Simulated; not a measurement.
# Gd3Pb7Ag2, r2SCAN: a self-consistent calculation at fixed positions

Program: an electronic-structure code (development build), plane waves with its own PAW datasets. The cell is a known structure type with other elements put in, then strained and with its atoms displaced. It was generated, and needn't be a real material.

## Input

Lengths are in Å, energies in eV and positions fractional. Keys for the starting density, mixing and convergence are left out.

```yaml
crystal:
  lattice:
    - [3.380686, 5.498242, -0.021061]
    - [-2.970637, 5.2615, 0.071598]
    - [-0.283058, -3.540485, 9.826167]
  atoms:
    - { symbol: Gd, position: [0.966659, 0.01924, 0.98383] }
    - { symbol: Gd, position: [0.142757, 0.1888, 0.42816] }
    - { symbol: Gd, position: [0.808696, 0.886126, 0.58729] }
    - { symbol: Pb, position: [0.650322, 0.043559, 0.254394] }
    - { symbol: Pb, position: [0.617315, 0.562211, 0.273829] }
    - { symbol: Pb, position: [0.090038, 0.561482, 0.247378] }
    - { symbol: Pb, position: [0.388972, 0.948357, 0.757587] }
    - { symbol: Pb, position: [0.916909, 0.405048, 0.729839] }
    - { symbol: Pb, position: [0.399419, 0.378228, 0.7851] }
    - { symbol: Pb, position: [0.520494, 0.526265, 0.514549] }
    - { symbol: Ag, position: [0.360572, 0.370768, 0.014756] }
    - { symbol: Ag, position: [0.646776, 0.66959, 0.990687] }
kpoints:
  mp_grid: { grid: [3, 4, 2], shift: [0.0, 0.0, 0.5] }
magnetization:
  spin_polarized: false
scf:
  occupations: { method: fermi_dirac }
  lower_state_search: standard
hamiltonian:
  pseudopotentials: { kind: paw }
  xc: r2scan
basis:
  ecutwfc: 500
```

## Result

- Free energy: -126668.8335 eV per cell, -10555.7361 eV per atom (its zero depends on the PAW datasets)
- Energy extrapolated to zero smearing: -126668.6672 eV per cell
- Valence electrons: 190
- k-points at the start of the run: 12
- Spin: not polarised

Electrons near each atom are the smooth valence density's integral over a sphere (radii in Å: Gd 1.40, Pb 1.40, Ag 1.40). The spheres may overlap, only waves up to 11 Å⁻¹ are summed, and the values aren't ionic charges.

| Atom | Electrons |
|---|---|
| Gd 1 | 15.73 |
| Gd 2 | 15.83 |
| Gd 3 | 15.83 |
| Pb 4 | 12.14 |
| Pb 5 | 12.20 |
| Pb 6 | 12.14 |
| Pb 7 | 12.26 |
| Pb 8 | 12.24 |
| Pb 9 | 12.35 |
| Pb 10 | 12.22 |
| Ag 11 | 18.15 |
| Ag 12 | 18.00 |

Long-wave Fourier components of the smooth valence density, as its integral over the cell times exp(-iG·r), in electrons:

| h k l | d, Å | Re | Im |
|---|---|---|---|
| 0 0 1 | 9.839 | 10.2 | 3.44 |
| 1 0 0 | 5.524 | -16.5 | 9.75 |
| 1 0 -1 | 5.311 | -14.0 | -0.35 |
| 1 1 -1 | 5.271 | -2.31 | 10.4 |
| 0 1 0 | 5.230 | -16.1 | -6.40 |
| 1 1 0 | 5.063 | -9.78 | 1.27 |
| 0 1 -1 | 4.928 | -9.91 | -5.82 |
| 0 0 2 | 4.920 | 8.69 | 4.70 |
| 1 0 1 | 4.440 | -6.20 | -5.50 |
| 0 1 1 | 4.360 | -4.90 | 8.83 |
| 1 1 -2 | 4.319 | 0.66 | -4.78 |
| 1 0 -2 | 4.124 | -14.5 | 3.14 |
| 1 1 1 | 3.994 | 12.1 | 8.49 |
| 0 1 -2 | 3.879 | -7.96 | 3.88 |

This state isn't known to be the ground state.
